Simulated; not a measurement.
# Cs4Ge2S8, a composed functional: a self-consistent calculation at fixed positions

Program: an electronic-structure code (development build), plane waves with its own PAW datasets. The cell is strained, with displaced atoms. It was generated, and needn't be a real material.

## Input

Lengths are in Å, energies in eV and positions fractional. Keys for the starting density, mixing and convergence are left out.

```yaml
crystal:
  lattice:
    - [-0.019331, 7.103267, 0.09163]
    - [7.512077, -3.570955, 0.044174]
    - [-2.24572, 3.453997, -7.827505]
  atoms:
    - { symbol: Cs, position: [0.162926, 0.042041, 0.710418] }
    - { symbol: Cs, position: [0.843233, 0.959705, 0.277635] }
    - { symbol: Cs, position: [0.415382, 0.67608, 0.841317] }
    - { symbol: Cs, position: [0.596152, 0.334099, 0.159227] }
    - { symbol: Ge, position: [0.169642, 0.621083, 0.313001] }
    - { symbol: Ge, position: [0.831966, 0.361656, 0.693145] }
    - { symbol: S, position: [0.312544, 0.89689, 0.267337] }
    - { symbol: S, position: [0.701108, 0.092583, 0.722656] }
    - { symbol: S, position: [0.127935, 0.352516, 0.11916] }
    - { symbol: S, position: [0.874594, 0.642763, 0.889709] }
    - { symbol: S, position: [0.29607, 0.63451, 0.467487] }
    - { symbol: S, position: [0.157675, 0.371327, 0.53437] }
    - { symbol: S, position: [0.670264, 0.367074, 0.536981] }
    - { symbol: S, position: [0.815986, 0.623201, 0.463761] }
kpoints:
  mp_grid: { grid: [3, 3, 3], shift: [0.0, 0.5, 0.0] }
magnetization:
  spin_polarized: false
scf:
  occupations: { method: fermi_dirac, width: 0.0278 }
  lower_state_search: "off"
hamiltonian:
  pseudopotentials: { kind: paw }
  xc:
    exchange: { pbe: { weight: 1.0, kappa: 0.635, mu: 0.2726 } }
    correlation: { pbe: { weight: 1.0, beta: 0.0618 } }
basis:
  ecutwfc: 420
```

## Result

- Free energy: -38788.0262 eV per cell, -2770.5733 eV per atom (its zero depends on the PAW datasets)
- Energy extrapolated to zero smearing: -38788.0262 eV per cell
- Valence electrons: 112
- k-points at the start of the run: 14
- Spin: not polarised

Electrons near each atom are the smooth valence density's integral over a sphere (radii in Å: Cs 1.40, Ge 1.40, S 1.32). The spheres may overlap, only waves up to 11 Å⁻¹ are summed, and the values aren't ionic charges.

| Atom | Electrons |
|---|---|
| Cs 1 | 6.70 |
| Cs 2 | 6.70 |
| Cs 3 | 6.70 |
| Cs 4 | 6.70 |
| Ge 5 | 13.96 |
| Ge 6 | 13.66 |
| S 7 | 5.31 |
| S 8 | 5.40 |
| S 9 | 5.35 |
| S 10 | 5.30 |
| S 11 | 5.82 |
| S 12 | 5.40 |
| S 13 | 5.48 |
| S 14 | 5.35 |

Long-wave Fourier components of the smooth valence density, as its integral over the cell times exp(-iG·r), in electrons:

| h k l | d, Å | Re | Im |
|---|---|---|---|
| 0 0 1 | 7.844 | -18.7 | -0.16 |
| 0 1 0 | 7.192 | -22.7 | -0.69 |
| 0 1 -1 | 6.264 | -6.49 | -0.56 |
| 1 0 0 | 6.205 | 12.7 | 0.32 |
| 1 -1 1 | 6.151 | 13.9 | -0.80 |
| 1 -1 0 | 5.722 | -23.3 | 1.55 |
| 1 0 1 | 5.593 | -24.2 | 0.73 |
| 0 1 1 | 4.679 | 20.1 | 1.54 |
| 1 0 -1 | 4.365 | 11.2 | 0.77 |
| 1 -1 2 | 4.271 | 8.91 | -2.61 |
| 1 -2 1 | 4.098 | 8.10 | -0.25 |
| 1 1 0 | 4.080 | 11.9 | -0.40 |
| 0 1 -2 | 3.948 | 19.7 | 2.78 |
| 0 0 2 | 3.922 | -21.0 | -0.60 |

This state isn't known to be the ground state.
